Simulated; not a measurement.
# AuTb2Al6Si4, a composed functional: a self-consistent calculation at fixed positions

Program: an electronic-structure code (development build), plane waves with its own PAW datasets. The cell is a crystal's, with a point defect. It was generated, and needn't be a real material.

## Input

Lengths are in Å, energies in eV and positions fractional. Keys for the starting density, mixing and convergence are left out.

```yaml
crystal:
  lattice:
    - [2.101839, 3.628237, 0.015445]
    - [-2.087975, 3.620233, 0.032646]
    - [-0.073769, -2.304543, 16.687729]
  atoms:
    - { symbol: Au, position: [0.956891, 0.99917, 0.986095] }
    - { symbol: Tb, position: [0.422406, 0.445891, 0.292393] }
    - { symbol: Al, position: [0.557937, 0.54444, 0.719008] }
    - { symbol: Si, position: [0.209078, 0.095285, 0.393724] }
    - { symbol: Si, position: [0.871229, 0.830205, 0.603158] }
    - { symbol: Al, position: [0.63834, 0.655542, 0.043888] }
    - { symbol: Al, position: [0.318511, 0.343184, 0.937346] }
    - { symbol: Al, position: [0.788933, 0.760454, 0.428221] }
    - { symbol: Al, position: [0.17217, 0.100066, 0.544112] }
    - { symbol: Si, position: [0.728151, 0.702305, 0.191987] }
    - { symbol: Si, position: [0.354792, 0.201527, 0.764136] }
    - { symbol: Tb, position: [0.033065, 0.06138, 0.141447] }
    - { symbol: Al, position: [0.978203, 0.902035, 0.851631] }
kpoints:
  mp_grid: { grid: [5, 5, 1], shift: [0.5, 0.0, 0.5] }
magnetization:
  spin_polarized: false
scf:
  occupations: { method: fermi_dirac }
hamiltonian:
  pseudopotentials: { kind: paw }
  xc: { exchange: r2scan, correlation: pbe }
basis:
  ecutwfc: 500
```

## Result

- Free energy: -38859.0930 eV per cell, -2989.1610 eV per atom (its zero depends on the PAW datasets)
- Energy extrapolated to zero smearing: -38858.9648 eV per cell
- Valence electrons: 91
- k-points at the start of the run: 13
- Spin: not polarised

Electrons near each atom are the smooth valence density's integral over a sphere (radii in Å: Au 1.40, Tb 1.40, Al 1.40, Si 1.40). The spheres may overlap, only waves up to 11 Å⁻¹ are summed, and the values aren't ionic charges.

| Atom | Electrons |
|---|---|
| Au 1 | 18.51 |
| Tb 2 | 16.85 |
| Al 3 | 2.02 |
| Si 4 | 3.67 |
| Si 5 | 3.20 |
| Al 6 | 2.42 |
| Al 7 | 2.33 |
| Al 8 | 2.21 |
| Al 9 | 2.01 |
| Si 10 | 3.88 |
| Si 11 | 3.44 |
| Tb 12 | 17.25 |
| Al 13 | 2.29 |

Long-wave Fourier components of the smooth valence density, as its integral over the cell times exp(-iG·r), in electrons:

| h k l | d, Å | Re | Im |
|---|---|---|---|
| 0 0 1 | 16.702 | 22.3 | -25.7 |
| 0 0 2 | 8.351 | -1.01 | -4.45 |
| 0 0 3 | 5.567 | 11.5 | 5.78 |
| 0 0 4 | 4.176 | 6.71 | 0.03 |
| 1 0 0 | 3.624 | 14.3 | -4.98 |
| 0 1 0 | 3.615 | 15.2 | -7.58 |
| 1 1 -1 | 3.611 | 18.4 | 11.7 |
| 1 0 -1 | 3.596 | 28.3 | 2.44 |
| 1 1 0 | 3.593 | 28.1 | 5.23 |
| 0 1 -1 | 3.577 | 27.1 | -5.97 |
| 0 1 1 | 3.492 | 15.0 | 2.29 |
| 1 0 1 | 3.489 | 15.1 | 6.08 |
| 1 1 -2 | 3.469 | 15.7 | 0.03 |
| 1 1 1 | 3.423 | 17.4 | -17.0 |

This state isn't known to be the ground state.
